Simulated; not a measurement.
# Ag4Te4Pd6, PBE: a self-consistent calculation at fixed positions

Program: an electronic-structure code (development build), plane waves with its own PAW datasets. The cell is a known structure type with other elements put in, then strained and with its atoms displaced. It was generated, and needn't be a real material.

## Input

Lengths are in Å, energies in eV and positions fractional. Keys for the starting density, mixing and convergence are left out.

```yaml
crystal:
  lattice:
    - [8.382782, -0.168801, -0.247944]
    - [-0.116567, 5.860027, -0.047851]
    - [-0.182154, -0.050906, 6.201776]
  atoms:
    - { symbol: Ag, position: [0.242784, 0.748568, 0.815076] }
    - { symbol: Ag, position: [0.739241, 0.235408, 0.187959] }
    - { symbol: Ag, position: [0.24014, 0.240628, 0.256631] }
    - { symbol: Ag, position: [0.729961, 0.744837, 0.756504] }
    - { symbol: Te, position: [0.95007, 0.266628, 0.6562] }
    - { symbol: Te, position: [0.550198, 0.259936, 0.667219] }
    - { symbol: Te, position: [0.446508, 0.753322, 0.351655] }
    - { symbol: Te, position: [0.033624, 0.758628, 0.349728] }
    - { symbol: Pd, position: [0.23514, 0.26842, 0.781383] }
    - { symbol: Pd, position: [0.75672, 0.748236, 0.21651] }
    - { symbol: Pd, position: [0.001987, 0.985472, 0.005851] }
    - { symbol: Pd, position: [0.494464, 0.482765, 0.006856] }
    - { symbol: Pd, position: [0.497519, 0.000722, 0.001834] }
    - { symbol: Pd, position: [0.999903, 0.498164, 0.999001] }
kpoints:
  mp_grid: { grid: [2, 3, 3], shift: [0.0, 0.5, 0.5] }
magnetization:
  spin_polarized: false
scf:
  occupations: { method: fermi_dirac }
  lower_state_search: "off"
hamiltonian:
  pseudopotentials: { kind: paw }
  xc: pbe
basis:
  ecutwfc: 420
```

## Result

- Free energy: -100119.8409 eV per cell, -7151.4172 eV per atom (its zero depends on the PAW datasets)
- Energy extrapolated to zero smearing: -100119.7272 eV per cell
- Valence electrons: 248
- k-points at the start of the run: 10
- Spin: not polarised

Electrons near each atom are the smooth valence density's integral over a sphere (radii in Å: Ag 1.40, Te 1.40, Pd 1.40). The spheres may overlap, only waves up to 11 Å⁻¹ are summed, and the values aren't ionic charges.

| Atom | Electrons |
|---|---|
| Ag 1 | 17.98 |
| Ag 2 | 17.99 |
| Ag 3 | 17.88 |
| Ag 4 | 17.88 |
| Te 5 | 14.16 |
| Te 6 | 14.08 |
| Te 7 | 14.02 |
| Te 8 | 14.20 |
| Pd 9 | 17.32 |
| Pd 10 | 17.35 |
| Pd 11 | 17.31 |
| Pd 12 | 17.35 |
| Pd 13 | 17.32 |
| Pd 14 | 17.36 |

Long-wave Fourier components of the smooth valence density, as its integral over the cell times exp(-iG·r), in electrons:

| h k l | d, Å | Re | Im |
|---|---|---|---|
| 1 0 0 | 8.367 | 1.27 | 0.04 |
| 0 0 1 | 6.193 | 53.5 | -0.28 |
| 0 1 0 | 5.856 | -1.38 | -0.25 |
| 1 0 -1 | 5.125 | -15.8 | 1.32 |
| 1 -1 0 | 4.892 | 15.0 | -0.46 |
| 1 0 1 | 4.842 | 14.2 | -0.85 |
| 1 1 0 | 4.708 | -15.6 | 2.30 |
| 0 1 -1 | 4.294 | -7.97 | 6.60 |
| 0 1 1 | 4.217 | 9.04 | -7.14 |
| 2 0 0 | 4.183 | 7.72 | -6.98 |
| 1 -1 -1 | 3.876 | 5.00 | 0.62 |
| 1 1 -1 | 3.838 | -4.06 | 5.55 |
| 1 -1 1 | 3.803 | -2.52 | -5.09 |
| 1 1 1 | 3.664 | 0.98 | 4.27 |

This state isn't known to be the ground state.
